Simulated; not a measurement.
# AsGe, r2SCAN: a self-consistent calculation at fixed positions

Program: an electronic-structure code (development build), plane waves with its own PAW datasets. The cell is a known structure type with other elements put in, at an estimated volume. It was generated, and needn't be a real material.

## Input

Lengths are in Å, energies in eV and positions fractional. Keys for the starting density, mixing and convergence are left out.

```yaml
crystal:
  lattice:
    - [1.855559, 3.213918, 0.0]
    - [-1.855559, 3.213918, 0.0]
    - [0.0, -2.142612, 3.330216]
  atoms:
    - { symbol: As, position: [0.0, 0.0, 0.0] }
    - { symbol: Ge, position: [0.5, 0.5, 0.5] }
kpoints:
  mp_grid: { grid: [6, 6, 5], shift: [0.5, 0.5, 0.5] }
magnetization:
  spin_polarized: false
scf:
  occupations: { method: fermi_dirac, width: 0.1295 }
  lower_state_search: "off"
hamiltonian:
  pseudopotentials: { kind: paw }
  xc: r2scan
basis:
  ecutwfc: 500
```

## Result

- Free energy: -9167.1127 eV per cell, -4583.5563 eV per atom (its zero depends on the PAW datasets)
- Energy extrapolated to zero smearing: -9167.0898 eV per cell
- Valence electrons: 29
- k-points at the start of the run: 54
- Spin: not polarised

Electrons near each atom are the smooth valence density's integral over a sphere (radii in Å: As 1.40, Ge 1.40). The spheres may overlap, only waves up to 11 Å⁻¹ are summed, and the values aren't ionic charges.

| Atom | Electrons |
|---|---|
| As 1 | 14.05 |
| Ge 2 | 12.82 |

Long-wave Fourier components of the smooth valence density, as the integral over the cell of the density times exp(-iG·r), in electrons:

| h k l | d, Å | Re | Im |
|---|---|---|---|
| 0 0 1 | 3.330 | 0.56 | 0.00 |
| 0 1 0 | 3.059 | 0.45 | 0.00 |
| 1 0 0 | 3.059 | 0.45 | 0.00 |
| 1 1 -1 | 3.059 | 0.43 | 0.00 |
| 0 1 -1 | 2.703 | 18.4 | 0.00 |
| 1 0 -1 | 2.703 | 18.4 | 0.00 |
| 1 1 0 | 2.703 | 18.4 | 0.00 |
| 0 1 1 | 1.972 | 14.2 | 0.00 |
| 1 0 1 | 1.972 | 14.2 | 0.00 |
| 1 1 -2 | 1.972 | 14.2 | 0.00 |
| 1 -1 0 | 1.856 | 13.4 | 0.00 |
| 1 2 -1 | 1.856 | 13.4 | 0.00 |
| 2 1 -1 | 1.856 | 13.4 | 0.00 |
| 0 1 -2 | 1.697 | -0.40 | 0.00 |

This state isn't known to be the ground state.
